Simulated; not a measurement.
# V2O2, r2SCAN: a self-consistent calculation at fixed positions

Program: an electronic-structure code (development build), plane waves with its own PAW datasets. The cell is a known structure type with other elements put in, at an estimated volume. It was generated, and needn't be a real material.

## Input

Lengths are in Å, energies in eV and positions fractional. Keys for the starting density, mixing and convergence are left out.

```yaml
crystal:
  lattice:
    - [4.40393337, 2.20196669, 2.20196669]
    - [2.20196669, 4.40393337, 2.20196669]
    - [2.20196669, 2.20196669, 4.40393337]
  atoms:
    - { symbol: V, position: [0.0, 0.0, 0.0], spin: -0.66 }
    - { symbol: V, position: [0.5, 0.5, 0.5], spin: 0.66 }
    - { symbol: O, position: [0.25, 0.25, 0.25] }
    - { symbol: O, position: [0.75, 0.75, 0.75] }
kpoints:
  mp_grid: { grid: [7, 7, 7], shift: [0.5, 0.5, 0.5] }
magnetization:
  spin_polarized: true
scf:
  occupations: { method: gaussian, width: 0.0952 }
hamiltonian:
  pseudopotentials: { kind: paw }
  xc: r2scan
basis:
  ecutwfc: 500
```

## Result

- Free energy: -6974.6630 eV per cell, -1743.6657 eV per atom (its zero depends on the PAW datasets)
- Valence electrons: 38
- Spin: collinear
- Total spin moment of the cell: about 0.0 μB

Electrons near each atom are the smooth valence density's integral over a sphere (radii in Å: V 1.40, O 0.95). The spheres may overlap, only waves up to 11 Å⁻¹ are summed, and the values aren't ionic charges. The spin moments are the program's own, from other spheres that don't overlap.

| Atom | Electrons | Spin moment, μB |
|---|---|---|
| V 1 | 12.20 | -2.23 |
| V 2 | 12.20 | 2.23 |
| O 3 | 5.75 | 0.00 |
| O 4 | 5.75 | 0.00 |

Long-wave Fourier components of the smooth valence density, as its integral over the cell times exp(-iG·r), in electrons:

| h k l | d, Å | Re | Im |
|---|---|---|---|
| 2 2 2 | 2.543 | 6.89 | 0.00 |
| 0 1 1 | 2.543 | 6.87 | 0.00 |
| 1 0 1 | 2.543 | 6.87 | 0.00 |
| 1 1 0 | 2.543 | 6.87 | 0.00 |
| 1 1 2 | 2.202 | 19.8 | 0.00 |
| 2 1 1 | 2.202 | 19.8 | 0.00 |
| 1 2 1 | 2.202 | 19.8 | 0.00 |
| 2 3 3 | 1.557 | 12.1 | 0.00 |
| 3 2 3 | 1.557 | 12.1 | 0.00 |
| 3 3 2 | 1.557 | 12.1 | 0.00 |
| 0 1 -1 | 1.557 | 12.1 | 0.00 |
| 1 0 -1 | 1.557 | 12.1 | 0.00 |
| 1 -1 0 | 1.557 | 12.1 | 0.00 |
| 4 3 3 | 1.328 | 3.27 | 0.00 |

This state isn't known to be the ground state.
